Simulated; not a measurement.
# ScP3Hg4, PBEsol: a self-consistent calculation at fixed positions

Program: an electronic-structure code (development build), plane waves with its own PAW datasets. The cell is a known structure type with other elements put in, then strained and with its atoms displaced. It was generated, and needn't be a real material.

## Input

Lengths are in Å, energies in eV and positions fractional. Keys for the starting density, mixing and convergence are left out.

```yaml
crystal:
  lattice:
    - [4.146188, 0.105578, 0.10206]
    - [0.105578, 4.392925, 0.030298]
    - [0.258132, 0.076631, 10.556362]
  atoms:
    - { symbol: Sc, position: [0.016442, 0.993084, 0.494879] }
    - { symbol: P, position: [0.498546, 0.49529, 0.278569] }
    - { symbol: P, position: [0.494576, 0.496057, 0.714189] }
    - { symbol: P, position: [0.030369, 0.001344, 0.005126] }
    - { symbol: Hg, position: [0.962424, 0.498134, 0.163159] }
    - { symbol: Hg, position: [0.458924, 0.97843, 0.14957] }
    - { symbol: Hg, position: [0.008675, 0.497824, 0.846748] }
    - { symbol: Hg, position: [0.507368, 0.972916, 0.853533] }
kpoints:
  mp_grid: { grid: [4, 4, 2], shift: [0.5, 0.0, 0.5] }
magnetization:
  spin_polarized: false
scf:
  occupations: { method: fermi_dirac }
  lower_state_search: "off"
hamiltonian:
  pseudopotentials: { kind: paw }
  xc: pbesol
basis:
  ecutwfc: 420
```

## Result

- Free energy: -58998.3243 eV per cell, -7374.7905 eV per atom (its zero depends on the PAW datasets)
- Energy extrapolated to zero smearing: -58998.2124 eV per cell
- Valence electrons: 106
- k-points at the start of the run: 16
- Spin: not polarised

Electrons near each atom are the smooth valence density's integral over a sphere (radii in Å: Sc 1.40, P 1.39, Hg 1.40). The spheres may overlap, only waves up to 11 Å⁻¹ are summed, and the values aren't ionic charges.

| Atom | Electrons |
|---|---|
| Sc 1 | 9.11 |
| P 2 | 4.70 |
| P 3 | 4.44 |
| P 4 | 4.69 |
| Hg 5 | 18.88 |
| Hg 6 | 18.82 |
| Hg 7 | 18.77 |
| Hg 8 | 18.75 |

Long-wave Fourier components of the smooth valence density, as its integral over the cell times exp(-iG·r), in electrons:

| h k l | d, Å | Re | Im |
|---|---|---|---|
| 0 0 1 | 10.546 | 36.2 | -1.38 |
| 0 0 2 | 5.273 | -17.7 | 1.08 |
| 0 1 0 | 4.389 | 4.38 | 4.55 |
| 1 0 0 | 4.139 | 4.58 | -1.92 |
| 0 1 1 | 4.070 | -2.55 | 2.18 |
| 0 1 -1 | 4.034 | -1.81 | 2.25 |
| 1 0 1 | 3.918 | -4.93 | -0.86 |
| 1 0 -1 | 3.791 | -5.00 | 0.46 |
| 0 0 3 | 3.515 | -55.7 | 2.63 |
| 0 1 2 | 3.394 | 16.0 | -0.78 |
| 0 1 -2 | 3.353 | 16.7 | -0.51 |
| 1 0 2 | 3.335 | 9.14 | -0.44 |
| 1 0 -2 | 3.182 | 9.25 | -2.14 |
| 1 1 0 | 3.087 | -37.7 | -9.68 |

This state isn't known to be the ground state.
